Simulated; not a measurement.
# DyPd3B, PBE: a self-consistent calculation at fixed positions

Program: an electronic-structure code (development build), plane waves with its own PAW datasets. The cell is disordered. It was generated, and needn't be a real material.

## Input

Lengths are in Å, energies in eV and positions fractional. Keys for the starting density, mixing and convergence are left out.

```yaml
crystal:
  lattice:
    - [4.496575, -0.821962, 0.213106]
    - [-0.50158, 4.487417, 0.543614]
    - [0.263357, -0.868499, 3.953105]
  atoms:
    - { symbol: Dy, position: [0.022187, 0.563677, 0.870096] }
    - { symbol: Pd, position: [0.58396, 0.54514, 0.443693] }
    - { symbol: Pd, position: [0.997355, 0.066642, 0.39259] }
    - { symbol: Pd, position: [0.506262, 0.985625, 0.159248] }
    - { symbol: B, position: [0.282728, 0.124867, 0.789292] }
kpoints:
  mp_grid: { grid: [4, 4, 5], shift: [0.5, 0.0, 0.5] }
magnetization:
  spin_polarized: false
scf:
  occupations: { method: fermi_dirac }
  lower_state_search: "off"
hamiltonian:
  pseudopotentials: { kind: paw }
  xc: pbe
basis:
  ecutwfc: 420
```

## Result

- Free energy: -31676.5207 eV per cell, -6335.3041 eV per atom (its zero depends on the PAW datasets)
- Energy extrapolated to zero smearing: -31676.1182 eV per cell
- Valence electrons: 77
- k-points at the start of the run: 40
- Spin: not polarised

Electrons near each atom are the smooth valence density's integral over a sphere (radii in Å: Dy 1.40, Pd 1.40, B 1.15). The spheres may overlap, only waves up to 11 Å⁻¹ are summed, and the values aren't ionic charges.

| Atom | Electrons |
|---|---|
| Dy 1 | 18.06 |
| Pd 2 | 17.43 |
| Pd 3 | 17.57 |
| Pd 4 | 17.57 |
| B 5 | 2.63 |

Long-wave Fourier components of the smooth valence density, as its integral over the cell times exp(-iG·r), in electrons:

| h k l | d, Å | Re | Im |
|---|---|---|---|
| 1 0 0 | 4.359 | 2.53 | 3.93 |
| 0 1 0 | 4.357 | 0.81 | 4.14 |
| 0 0 1 | 4.003 | -5.66 | -12.4 |
| 1 -1 0 | 3.605 | -1.08 | -1.04 |
| 1 0 1 | 3.151 | 7.94 | 8.19 |
| 0 1 -1 | 3.046 | 4.40 | 24.7 |
| 1 -1 1 | 2.914 | -26.0 | -11.6 |
| 0 1 1 | 2.858 | -2.90 | -15.2 |
| 1 0 -1 | 2.781 | -2.18 | -20.6 |
| 1 1 0 | 2.735 | -4.44 | -7.14 |
| 1 -1 -1 | 2.493 | -33.7 | 5.41 |
| 1 1 1 | 2.300 | -31.3 | 5.38 |
| 1 1 -1 | 2.219 | -14.2 | 17.9 |
| 2 -1 0 | 2.201 | -0.22 | 6.74 |

This state isn't known to be the ground state.
